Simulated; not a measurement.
# Pb4Sr12O4, PBE: a self-consistent calculation at fixed positions

Program: an electronic-structure code (development build), plane waves with its own PAW datasets. The cell is strained, with displaced atoms. It was generated, and needn't be a real material.

## Input

Lengths are in Å, energies in eV and positions fractional. Keys for the starting density, mixing and convergence are left out.

```yaml
crystal:
  lattice:
    - [5.06185, 5.055533, -5.242493]
    - [-5.077301, 5.117434, 5.288943]
    - [5.095951, 0.015499, 5.292093]
  atoms:
    - { symbol: Pb, position: [0.253764, 0.257274, 0.473956] }
    - { symbol: Pb, position: [0.763838, 0.734859, 0.536336] }
    - { symbol: Pb, position: [0.488536, 0.965032, 0.992738] }
    - { symbol: Pb, position: [0.025413, 0.461131, 0.005078] }
    - { symbol: Sr, position: [0.651844, 0.335172, 0.225034] }
    - { symbol: Sr, position: [0.168313, 0.89256, 0.256676] }
    - { symbol: Sr, position: [0.845246, 0.085223, 0.778052] }
    - { symbol: Sr, position: [0.365398, 0.61097, 0.762175] }
    - { symbol: Sr, position: [0.258915, 0.256778, 0.939063] }
    - { symbol: Sr, position: [0.733088, 0.724878, 0.053227] }
    - { symbol: Sr, position: [0.510198, 0.99388, 0.504079] }
    - { symbol: Sr, position: [0.043844, 0.508334, 0.490741] }
    - { symbol: Sr, position: [0.611682, 0.376641, 0.739504] }
    - { symbol: Sr, position: [0.120041, 0.880618, 0.769681] }
    - { symbol: Sr, position: [0.884298, 0.109265, 0.250727] }
    - { symbol: Sr, position: [0.384168, 0.632839, 0.260354] }
    - { symbol: O, position: [0.010697, 0.036204, 0.034895] }
    - { symbol: O, position: [0.497983, 0.508845, 0.011555] }
    - { symbol: O, position: [0.755208, 0.291037, 0.474182] }
    - { symbol: O, position: [0.24996, 0.73075, 0.483484] }
kpoints:
  mp_grid: { grid: [2, 2, 3], shift: [0.0, 0.5, 0.5] }
magnetization:
  spin_polarized: false
scf:
  occupations: { method: fermi_dirac }
  lower_state_search: "off"
hamiltonian:
  pseudopotentials: { kind: paw }
  xc: pbe
basis:
  ecutwfc: 420
```

## Result

- Free energy: -92441.4555 eV per cell, -4622.0728 eV per atom (its zero depends on the PAW datasets)
- Energy extrapolated to zero smearing: -92441.4354 eV per cell
- Valence electrons: 200
- k-points at the start of the run: 6
- Spin: not polarised

Electrons near each atom are the smooth valence density's integral over a sphere (radii in Å: Pb 1.40, Sr 1.40, O 0.95). The spheres may overlap, only waves up to 11 Å⁻¹ are summed, and the values aren't ionic charges.

| Atom | Electrons |
|---|---|
| Pb 1 | 12.15 |
| Pb 2 | 12.13 |
| Pb 3 | 12.19 |
| Pb 4 | 12.15 |
| Sr 5 | 8.25 |
| Sr 6 | 8.11 |
| Sr 7 | 8.09 |
| Sr 8 | 8.14 |
| Sr 9 | 8.13 |
| Sr 10 | 8.12 |
| Sr 11 | 8.07 |
| Sr 12 | 8.20 |
| Sr 13 | 8.06 |
| Sr 14 | 8.04 |
| Sr 15 | 8.19 |
| Sr 16 | 8.14 |
| O 17 | 5.64 |
| O 18 | 5.64 |
| O 19 | 5.63 |
| O 20 | 5.69 |

Long-wave Fourier components of the smooth valence density, as the integral over the cell of the density times exp(-iG·r), in electrons:

| h k l | d, Å | Re | Im |
|---|---|---|---|
| 0 1 0 | 8.381 | -1.71 | -0.69 |
| 1 0 0 | 8.315 | -2.77 | -5.50 |
| 0 0 1 | 7.341 | 2.31 | -2.32 |
| 1 -1 0 | 7.304 | 0.01 | 8.52 |
| 0 1 1 | 5.592 | 1.47 | -3.77 |
| 1 0 -1 | 5.554 | -1.31 | 2.49 |
| 0 1 -1 | 5.455 | 5.03 | -1.65 |
| 1 0 1 | 5.454 | -0.95 | -2.48 |
| 1 -1 -1 | 5.279 | 4.52 | 1.37 |
| 1 1 0 | 5.086 | 5.65 | -2.90 |
| 1 -1 1 | 5.083 | 7.27 | 12.6 |
| 1 -2 0 | 4.407 | 1.38 | -2.08 |
| 2 -1 0 | 4.378 | 6.04 | 6.01 |
| 0 2 0 | 4.191 | 2.36 | 4.80 |

This state isn't known to be the ground state.
